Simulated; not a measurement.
# LiNCa3, PBE: a self-consistent calculation at fixed positions

Program: an electronic-structure code (development build), plane waves with its own PAW datasets. The cell is a known structure type with other elements put in, at an estimated volume. It was generated, and needn't be a real material.

## Input

Lengths are in Å, energies in eV and positions fractional. Keys for the starting density, mixing and convergence are left out.

```yaml
crystal:
  lattice:
    - [4.65016, 0.0, 0.0]
    - [0.0, 4.65016, 0.0]
    - [0.0, 0.0, 4.65016]
  atoms:
    - { symbol: Li, position: [0.5, 0.5, 0.5] }
    - { symbol: "N", position: [0.0, 0.0, 0.0] }
    - { symbol: Ca, position: [0.0, 0.5, 0.5] }
    - { symbol: Ca, position: [0.5, 0.0, 0.5] }
    - { symbol: Ca, position: [0.5, 0.5, 0.0] }
kpoints:
  mp_grid: { grid: [4, 4, 4], shift: [0.0, 0.0, 0.0] }
magnetization:
  spin_polarized: false
scf:
  occupations: { method: fermi_dirac }
  lower_state_search: "off"
hamiltonian:
  pseudopotentials: { kind: paw }
  xc: pbe
basis:
  ecutwfc: 420
```

## Result

- Free energy: -6032.0799 eV per cell, -1206.4160 eV per atom (its zero depends on the PAW datasets)
- Energy extrapolated to zero smearing: -6032.0341 eV per cell
- Valence electrons: 38
- k-points at the start of the run: 10
- Spin: not polarised

Electrons near each atom are the smooth valence density's integral over a sphere (radii in Å: Li 1.40, N 1.02, Ca 1.40). The spheres may overlap, only waves up to 11 Å⁻¹ are summed, and the values aren't ionic charges.

| Atom | Electrons |
|---|---|
| Li 1 | 3.83 |
| N 2 | 4.33 |
| Ca 3 | 8.67 |
| Ca 4 | 8.67 |
| Ca 5 | 8.67 |

Long-wave Fourier components of the smooth valence density, as its integral over the cell times exp(-iG·r), in electrons:

| h k l | d, Å | Re | Im |
|---|---|---|---|
| 0 0 1 | 4.650 | -5.51 | 0.00 |
| 0 1 0 | 4.650 | -5.51 | 0.00 |
| 1 0 0 | 4.650 | -5.51 | 0.00 |
| 0 1 1 | 3.288 | -0.17 | 0.00 |
| 0 1 -1 | 3.288 | -0.17 | 0.00 |
| 1 0 1 | 3.288 | -0.17 | 0.00 |
| 1 0 -1 | 3.288 | -0.17 | 0.00 |
| 1 1 0 | 3.288 | -0.17 | 0.00 |
| 1 -1 0 | 3.288 | -0.17 | 0.00 |
| 1 1 1 | 2.685 | 16.5 | 0.00 |
| 1 1 -1 | 2.685 | 16.5 | 0.00 |
| 1 -1 1 | 2.685 | 16.5 | 0.00 |
| 1 -1 -1 | 2.685 | 16.5 | 0.00 |
| 0 0 2 | 2.325 | 17.2 | 0.00 |

This state isn't known to be the ground state.
